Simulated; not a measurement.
# ZnNiCu2, a composed functional: a self-consistent calculation at fixed positions

Program: an electronic-structure code (development build), plane waves with its own PAW datasets. The cell is strained, with displaced atoms. It was generated, and needn't be a real material.

## Input

Lengths are in Å, energies in eV and positions fractional. Keys for the starting density, mixing and convergence are left out.

```yaml
crystal:
  lattice:
    - [3.524714, 0.059209, -0.044776]
    - [0.059209, 3.550382, 0.067597]
    - [-0.044776, 0.067597, 3.433863]
  atoms:
    - { symbol: Zn, position: [0.467474, 0.545798, 0.996922] }
    - { symbol: Ni, position: [0.960513, 0.971666, 0.970211], spin: 2.0 }
    - { symbol: Cu, position: [0.036824, 0.518367, 0.491357], spin: 1.0 }
    - { symbol: Cu, position: [0.468601, 0.996814, 0.557457], spin: 1.0 }
kpoints:
  mp_grid: { grid: [3, 3, 3], shift: [0, 0, 0] }
magnetization:
  spin_polarized: true
scf:
  occupations: { method: fermi_dirac, width: 0.0377 }
hamiltonian:
  pseudopotentials: { kind: paw }
  xc:
    exchange: hjs_pbesol
    correlation: pbesol
    exx: { coeff: 0.195, omega: 0.204 }
basis:
  ecutwfc: 420
```

## Result

The hybrid ran on the mesh above. Its free energy and density were then corrected to a 5×5×5 mesh, by adding the change that a PBEsol run showed between the two meshes.

- Free energy: -22291.9825 eV per cell, -5572.9956 eV per atom (its zero depends on the PAW datasets)
- Valence electrons: 68
- k-points at the start of the run: 14
- Spin: collinear
- Total spin moment of the cell: about 0.1 μB

Electrons near each atom are the smooth valence density's integral over a sphere (radii in Å: Zn 1.40, Ni 1.38, Cu 1.40). The spheres may overlap, only waves up to 11 Å⁻¹ are summed, and the values aren't ionic charges. The spin moments are the program's own, from other spheres that don't overlap.

| Atom | Electrons | Spin moment, μB |
|---|---|---|
| Zn 1 | 12.07 | 0.00 |
| Ni 2 | 18.18 | 0.02 |
| Cu 3 | 19.16 | 0.01 |
| Cu 4 | 19.27 | 0.01 |

Long-wave Fourier components of the smooth valence density, as the integral over the cell of the density times exp(-iG·r), in electrons:

| h k l | d, Å | Re | Im |
|---|---|---|---|
| 0 1 0 | 3.547 | 5.78 | 7.36 |
| 1 0 0 | 3.522 | 5.16 | -4.91 |
| 0 0 1 | 3.431 | -6.54 | 7.52 |
| 1 1 0 | 2.543 | -6.72 | 6.23 |
| 0 1 1 | 2.516 | 4.99 | 10.1 |
| 1 0 -1 | 2.491 | 3.41 | 10.1 |
| 1 -1 0 | 2.458 | -7.23 | 3.60 |
| 1 0 1 | 2.426 | 3.80 | 3.63 |
| 0 1 -1 | 2.419 | 5.81 | -4.91 |
| 1 1 1 | 2.052 | 37.8 | 0.74 |
| 1 -1 -1 | 2.043 | 37.7 | 5.66 |
| 1 1 -1 | 2.034 | 37.0 | 3.66 |
| 1 -1 1 | 1.956 | 37.5 | 2.94 |
| 0 2 0 | 1.773 | 33.9 | -1.77 |

This state isn't known to be the ground state. The atoms' spin moments are those before the correction to the finer mesh.
